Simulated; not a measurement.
# Cl2Pb2F2, r2SCAN: a self-consistent calculation at fixed positions

Program: an electronic-structure code (development build), plane waves with its own PAW datasets. The cell is a crystal's, with a point defect. It was generated, and needn't be a real material. It carries a charge of -1 e.

## Input

Lengths are in Å, energies in eV and positions fractional. Keys for the starting density, mixing and convergence are left out.

```yaml
crystal:
  lattice:
    - [4.10765, -0.112636, -0.015331]
    - [-0.112636, 4.214774, -0.040925]
    - [-0.027027, -0.072144, 7.187078]
  atoms:
    - { symbol: Cl, position: [0.872778, 0.398768, 0.198985] }
    - { symbol: Pb, position: [0.481243, 0.017831, 0.788102] }
    - { symbol: F, position: [0.091875, 0.53452, 0.669675] }
    - { symbol: F, position: [0.60407, 0.029872, 0.322987] }
    - { symbol: Cl, position: [0.054897, 0.082473, 0.064291] }
    - { symbol: Pb, position: [0.477565, 0.546943, 0.971132] }
kpoints:
  mp_grid: { grid: [5, 4, 3], shift: [0.0, 0.5, 0.0] }
magnetization:
  spin_polarized: false
scf:
  occupations: { method: fermi_dirac, width: 0.1363 }
  lower_state_search: "off"
hamiltonian:
  pseudopotentials: { kind: paw }
  xc: r2scan
total_charge: -1
basis:
  ecutwfc: 500
```

## Result

- Free energy: -27612.0344 eV per cell, -4602.0057 eV per atom (its zero depends on the PAW datasets)
- Energy extrapolated to zero smearing: -27611.9672 eV per cell
- Valence electrons: 57
- k-points at the start of the run: 30
- Spin: not polarised

Electrons near each atom are the smooth valence density's integral over a sphere (radii in Å: Cl 1.28, Pb 1.40, F 0.96). The spheres may overlap, only waves up to 11 Å⁻¹ are summed, and the values aren't ionic charges.

| Atom | Electrons |
|---|---|
| Cl 1 | 6.83 |
| Pb 2 | 12.41 |
| F 3 | 6.67 |
| F 4 | 6.72 |
| Cl 5 | 6.83 |
| Pb 6 | 12.56 |

Long-wave Fourier components of the smooth valence density, as the integral over the cell of the density times exp(-iG·r), in electrons:

| h k l | d, Å | Re | Im |
|---|---|---|---|
| 0 0 1 | 7.186 | 16.1 | 5.70 |
| 0 1 0 | 4.210 | 0.74 | -3.22 |
| 1 0 0 | 4.103 | -11.2 | -0.31 |
| 0 1 -1 | 3.664 | 1.16 | 1.08 |
| 0 1 1 | 3.601 | -8.46 | -2.27 |
| 0 0 2 | 3.593 | -6.73 | 1.40 |
| 1 0 -1 | 3.576 | -16.0 | 3.84 |
| 1 0 1 | 3.550 | 3.20 | -7.55 |
| 1 -1 0 | 3.021 | -10.7 | 5.88 |
| 1 1 0 | 2.862 | -5.97 | 1.16 |
| 1 -1 1 | 2.793 | 12.1 | -2.94 |
| 1 -1 -1 | 2.777 | 9.68 | 4.46 |
| 0 1 -2 | 2.760 | -7.97 | -6.10 |
| 1 0 -2 | 2.714 | 3.91 | 12.8 |

This state isn't known to be the ground state.
